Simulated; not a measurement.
# P4K4Pd2, PBE: a self-consistent calculation at fixed positions

Program: an electronic-structure code (development build), plane waves with its own PAW datasets. The cell is strained, with displaced atoms. It was generated, and needn't be a real material.

## Input

Lengths are in Å, energies in eV and positions fractional. Keys for the starting density, mixing and convergence are left out.

```yaml
crystal:
  lattice:
    - [6.383478, 0.030088, -0.045248]
    - [3.158839, -7.266583, -0.113716]
    - [0.042008, -0.077341, -5.921464]
  atoms:
    - { symbol: P, position: [0.287089, 0.771403, 0.761037] }
    - { symbol: P, position: [0.707176, 0.21988, 0.233567] }
    - { symbol: P, position: [0.064248, 0.226432, 0.268649] }
    - { symbol: P, position: [0.945999, 0.784664, 0.746484] }
    - { symbol: K, position: [0.412624, 0.175264, 0.740002] }
    - { symbol: K, position: [0.574064, 0.830352, 0.238644] }
    - { symbol: Pd, position: [0.994662, 0.007767, 0.013868] }
    - { symbol: Pd, position: [0.997117, 0.997004, 0.512938] }
    - { symbol: K, position: [0.712802, 0.587816, 0.77469] }
    - { symbol: K, position: [0.311454, 0.431908, 0.24995] }
kpoints:
  mp_grid: { grid: [3, 3, 3], shift: [0.0, 0.5, 0.5] }
magnetization:
  spin_polarized: false
scf:
  occupations: { method: fermi_dirac }
  lower_state_search: "off"
hamiltonian:
  pseudopotentials: { kind: paw }
  xc: pbe
basis:
  ecutwfc: 420
```

## Result

- Free energy: -23121.1123 eV per cell, -2312.1112 eV per atom (its zero depends on the PAW datasets)
- Energy extrapolated to zero smearing: -23121.1050 eV per cell
- Valence electrons: 92
- k-points at the start of the run: 14
- Spin: not polarised

Electrons near each atom are the smooth valence density's integral over a sphere (radii in Å: P 1.39, K 1.40, Pd 1.40). The spheres may overlap, only waves up to 11 Å⁻¹ are summed, and the values aren't ionic charges.

| Atom | Electrons |
|---|---|
| P 1 | 4.71 |
| P 2 | 4.66 |
| P 3 | 4.55 |
| P 4 | 4.86 |
| K 5 | 7.82 |
| K 6 | 7.82 |
| Pd 7 | 17.37 |
| Pd 8 | 17.45 |
| K 9 | 8.06 |
| K 10 | 8.06 |

Long-wave Fourier components of the smooth valence density, as its integral over the cell times exp(-iG·r), in electrons:

| h k l | d, Å | Re | Im |
|---|---|---|---|
| 0 1 0 | 7.280 | 29.8 | 0.18 |
| 0 0 1 | 5.920 | 1.36 | -0.16 |
| 1 0 0 | 5.866 | 19.9 | 0.35 |
| 1 1 0 | 5.825 | 22.6 | 0.83 |
| 0 1 1 | 4.652 | -8.56 | 0.78 |
| 0 1 -1 | 4.536 | 6.62 | 0.31 |
| 1 1 1 | 4.201 | 2.29 | -3.25 |
| 1 0 1 | 4.173 | -3.19 | 3.11 |
| 1 0 -1 | 4.161 | 1.54 | 0.52 |
| 1 1 -1 | 4.104 | -1.84 | -0.39 |
| 1 -1 0 | 3.881 | 33.7 | 1.05 |
| 1 2 0 | 3.846 | 33.2 | -0.79 |
| 0 2 0 | 3.640 | 16.8 | -1.29 |
| 1 2 1 | 3.268 | -21.4 | -0.57 |

This state isn't known to be the ground state.
